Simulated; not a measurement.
# Si2Ca4Ir4, a composed functional: a self-consistent calculation at fixed positions

Program: an electronic-structure code (development build), plane waves with its own PAW datasets. The cell is strained, with displaced atoms. It was generated, and needn't be a real material.

## Input

Lengths are in Å, energies in eV and positions fractional. Keys for the starting density, mixing and convergence are left out.

```yaml
crystal:
  lattice:
    - [4.840984, 2.9057, 0.000353]
    - [4.849034, -2.919045, -0.001982]
    - [1.300239, -0.004669, -7.200712]
  atoms:
    - { symbol: Si, position: [0.556256, 0.433961, 0.75141] }
    - { symbol: Si, position: [0.427622, 0.574984, 0.249241] }
    - { symbol: Ca, position: [0.718093, 0.989792, 0.146612] }
    - { symbol: Ca, position: [0.021965, 0.276576, 0.354557] }
    - { symbol: Ca, position: [0.290064, 0.022066, 0.852698] }
    - { symbol: Ca, position: [0.979899, 0.733418, 0.640723] }
    - { symbol: Ir, position: [0.784036, 0.474738, 0.99076] }
    - { symbol: Ir, position: [0.512852, 0.225579, 0.507206] }
    - { symbol: Ir, position: [0.227704, 0.514867, 0.986839] }
    - { symbol: Ir, position: [0.503287, 0.771643, 0.497107] }
kpoints:
  mp_grid: { grid: [2, 2, 2], shift: [0, 0, 0] }
magnetization:
  spin_polarized: false
scf:
  occupations: { method: methfessel_paxton, width: 0.013 }
hamiltonian:
  pseudopotentials: { kind: paw }
  xc:
    exchange: pbe
    correlation: pbe
    exx: { coeff: 0.41, omega: 0.316 }
basis:
  ecutwfc: 420
```

## Result

The hybrid ran on the mesh above. Its free energy and density were then corrected to a 4×4×3 mesh, by adding the change that a PBE run showed between the two meshes.

- Free energy: -56305.5432 eV per cell, -5630.5543 eV per atom (its zero depends on the PAW datasets)
- Valence electrons: 116
- k-points at the start of the run: 8
- Spin: not polarised

Electrons near each atom are the smooth valence density's integral over a sphere (radii in Å: Si 1.40, Ca 1.40, Ir 1.40). The spheres may overlap, only waves up to 11 Å⁻¹ are summed, and the values aren't ionic charges.

| Atom | Electrons |
|---|---|
| Si 1 | 4.00 |
| Si 2 | 3.61 |
| Ca 3 | 8.50 |
| Ca 4 | 8.49 |
| Ca 5 | 8.53 |
| Ca 6 | 8.53 |
| Ir 7 | 16.16 |
| Ir 8 | 16.21 |
| Ir 9 | 16.24 |
| Ir 10 | 16.19 |

Long-wave Fourier components of the smooth valence density, as its integral over the cell times exp(-iG·r), in electrons:

| h k l | d, Å | Re | Im |
|---|---|---|---|
| 0 0 1 | 7.200 | -0.34 | 2.47 |
| 0 1 0 | 4.976 | -15.1 | -1.26 |
| 1 0 0 | 4.965 | -15.9 | 1.00 |
| 1 1 0 | 4.768 | -8.58 | 0.71 |
| 1 1 1 | 4.347 | -0.04 | -0.54 |
| 0 1 1 | 4.286 | -27.3 | -2.96 |
| 1 0 1 | 4.275 | 28.3 | -1.95 |
| 0 1 -1 | 3.926 | -11.9 | 0.07 |
| 1 0 -1 | 3.922 | 10.9 | -0.78 |
| 1 1 -1 | 3.685 | 2.40 | 0.15 |
| 0 0 2 | 3.600 | 36.9 | 2.60 |
| 1 1 2 | 3.156 | 18.5 | -0.96 |
| 0 1 2 | 3.056 | -6.83 | -3.59 |
| 1 0 2 | 3.051 | -3.69 | 1.83 |

This state isn't known to be the ground state.
